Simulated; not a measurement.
# B3N6LiSr4, a composed functional: a self-consistent calculation at fixed positions

Program: an electronic-structure code (development build), plane waves with its own PAW datasets. The cell is a known structure type with other elements put in, at an estimated volume, with no exact symmetry. It was generated, and needn't be a real material.

## Input

Lengths are in Å, energies in eV and positions fractional. Keys for the starting density, mixing and convergence are left out.

```yaml
crystal:
  lattice:
    - [-3.67214026, 3.68977236, 3.77598778]
    - [3.92279764, -3.64772271, 3.98459452]
    - [3.70750334, 3.68308579, -3.73393813]
  atoms:
    - { symbol: B, position: [0.973476, 0.492377, 0.48073] }
    - { symbol: B, position: [0.497455, 0.998167, 0.485039] }
    - { symbol: B, position: [0.509803, 0.49562, 0.001661] }
    - { symbol: "N", position: [0.019162, 0.340449, 0.338375] }
    - { symbol: "N", position: [0.308142, 0.99431, 0.321343] }
    - { symbol: "N", position: [0.977996, 0.656835, 0.67664] }
    - { symbol: "N", position: [0.690452, 0.04143, 0.721832] }
    - { symbol: "N", position: [0.334707, 0.323202, 0.992879] }
    - { symbol: "N", position: [0.691379, 0.66607, 0.981792] }
    - { symbol: Li, position: [0.997357, 0.993883, 0.005223] }
    - { symbol: Sr, position: [0.51502, 0.493969, 0.49428] }
    - { symbol: Sr, position: [0.493153, 0.005764, 0.996113] }
    - { symbol: Sr, position: [0.997522, 0.997056, 0.520776] }
    - { symbol: Sr, position: [0.006524, 0.497354, 0.994072] }
kpoints:
  mp_grid: { grid: [4, 3, 4], shift: [0.0, 0.5, 0.0] }
magnetization:
  spin_polarized: false
scf:
  occupations: { method: gaussian, width: 0.0186 }
  lower_state_search: "off"
hamiltonian:
  pseudopotentials: { kind: paw }
  xc: { exchange: r2scan, correlation: pbe }
basis:
  ecutwfc: 500
```

## Result

- Free energy: -17219.4761 eV per cell, -1229.9626 eV per atom (its zero depends on the PAW datasets)
- Energy extrapolated to zero smearing: -17219.4761 eV per cell
- Valence electrons: 82
- k-points at the start of the run: 26
- Spin: not polarised

Electrons near each atom are the smooth valence density's integral over a sphere (radii in Å: B 1.15, N 1.02, Li 1.40, Sr 1.40). The spheres may overlap, only waves up to 11 Å⁻¹ are summed, and the values aren't ionic charges.

| Atom | Electrons |
|---|---|
| B 1 | 4.47 |
| B 2 | 4.20 |
| B 3 | 4.17 |
| N 4 | 5.12 |
| N 5 | 5.15 |
| N 6 | 5.12 |
| N 7 | 4.97 |
| N 8 | 5.16 |
| N 9 | 4.98 |
| Li 10 | 2.62 |
| Sr 11 | 8.06 |
| Sr 12 | 8.05 |
| Sr 13 | 8.03 |
| Sr 14 | 8.08 |

Long-wave Fourier components of the smooth valence density, as its integral over the cell times exp(-iG·r), in electrons:

| h k l | d, Å | Re | Im |
|---|---|---|---|
| 0 1 0 | 5.618 | -0.21 | -1.84 |
| 1 0 0 | 5.370 | 2.15 | 1.16 |
| 0 0 1 | 5.322 | 2.31 | 1.98 |
| 0 1 -1 | 5.313 | 1.35 | -0.64 |
| 1 -1 0 | 5.274 | 0.83 | -3.28 |
| 1 0 -1 | 5.264 | 2.35 | -1.00 |
| 1 1 -1 | 3.874 | -5.06 | 1.66 |
| 1 -1 -1 | 3.809 | -5.06 | 0.40 |
| 1 -1 1 | 3.686 | -5.20 | 0.54 |
| 1 1 0 | 3.214 | -10.6 | 0.08 |
| 0 1 1 | 3.185 | -8.00 | 0.62 |
| 0 2 -1 | 3.179 | -12.7 | -0.88 |
| 1 -2 0 | 3.153 | -11.6 | -0.51 |
| 1 0 1 | 3.102 | -13.0 | 0.65 |

This state isn't known to be the ground state.
